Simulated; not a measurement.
# Au2Y2Sn2, a composed functional: a self-consistent calculation at fixed positions

Program: an electronic-structure code (development build), plane waves with its own PAW datasets. The cell is a known structure type with other elements put in, at an estimated volume. It was generated, and needn't be a real material.

## Input

Lengths are in Å, energies in eV and positions fractional. Keys for the starting density, mixing and convergence are left out.

```yaml
crystal:
  lattice:
    - [4.44207, 0.0, 0.0]
    - [-2.221035, 3.846948, 0.0]
    - [0.0, 0.0, 7.977945]
  atoms:
    - { symbol: Au, position: [0.3333, 0.6667, 0.25] }
    - { symbol: Au, position: [0.6666, 0.3333, 0.75] }
    - { symbol: "Y", position: [0.0, 0.0, 0.0] }
    - { symbol: "Y", position: [0.0, 0.0, 0.5] }
    - { symbol: Sn, position: [0.3333, 0.6667, 0.75] }
    - { symbol: Sn, position: [0.6666, 0.3333, 0.25] }
kpoints:
  mp_grid: { grid: [3, 3, 1], shift: [0, 0, 0] }
magnetization:
  spin_polarized: false
scf:
  occupations: { method: fermi_dirac, width: 0.1321 }
hamiltonian:
  pseudopotentials: { kind: paw }
  xc:
    exchange: pbe
    correlation: pbe
    exx: [{ coeff: 0.317, omega: 0.808 }, { coeff: 0.082 }]
basis:
  ecutwfc: 420
```

## Result

The hybrid ran on the mesh above. Its free energy and density were then corrected to a 5×5×3 mesh, by adding the change that a PBE run showed between the two meshes.

- Free energy: -46069.0217 eV per cell, -7678.1703 eV per atom (its zero depends on the PAW datasets)
- Valence electrons: 88
- k-points at the start of the run: 4
- Spin: not polarised

Electrons near each atom are the smooth valence density's integral over a sphere (radii in Å: Au 1.40, Y 1.40, Sn 1.40). The spheres may overlap, only waves up to 11 Å⁻¹ are summed, and the values aren't ionic charges.

| Atom | Electrons |
|---|---|
| Au 1 | 18.15 |
| Au 2 | 18.15 |
| Y 3 | 8.77 |
| Y 4 | 8.77 |
| Sn 5 | 12.62 |
| Sn 6 | 12.62 |

Long-wave Fourier components of the smooth valence density, as the integral over the cell of the density times exp(-iG·r), in electrons:

| h k l | d, Å | Re | Im |
|---|---|---|---|
| 0 0 2 | 3.989 | -35.0 | 0.00 |
| 0 1 0 | 3.847 | -10.7 | 0.00 |
| 1 0 0 | 3.847 | -10.7 | -0.01 |
| 1 -1 0 | 3.847 | -10.7 | -0.01 |
| 0 1 1 | 3.465 | 6.85 | 0.00 |
| 0 1 -1 | 3.465 | -6.85 | 0.00 |
| 1 0 1 | 3.465 | -6.86 | 0.00 |
| 1 0 -1 | 3.465 | 6.86 | 0.00 |
| 1 -1 1 | 3.465 | 6.86 | 0.00 |
| 1 -1 -1 | 3.465 | -6.86 | 0.00 |
| 0 1 2 | 2.769 | 27.8 | 0.00 |
| 0 1 -2 | 2.769 | 27.8 | 0.00 |
| 1 0 2 | 2.769 | 27.8 | 0.01 |
| 1 0 -2 | 2.769 | 27.8 | 0.01 |

This state isn't known to be the ground state.
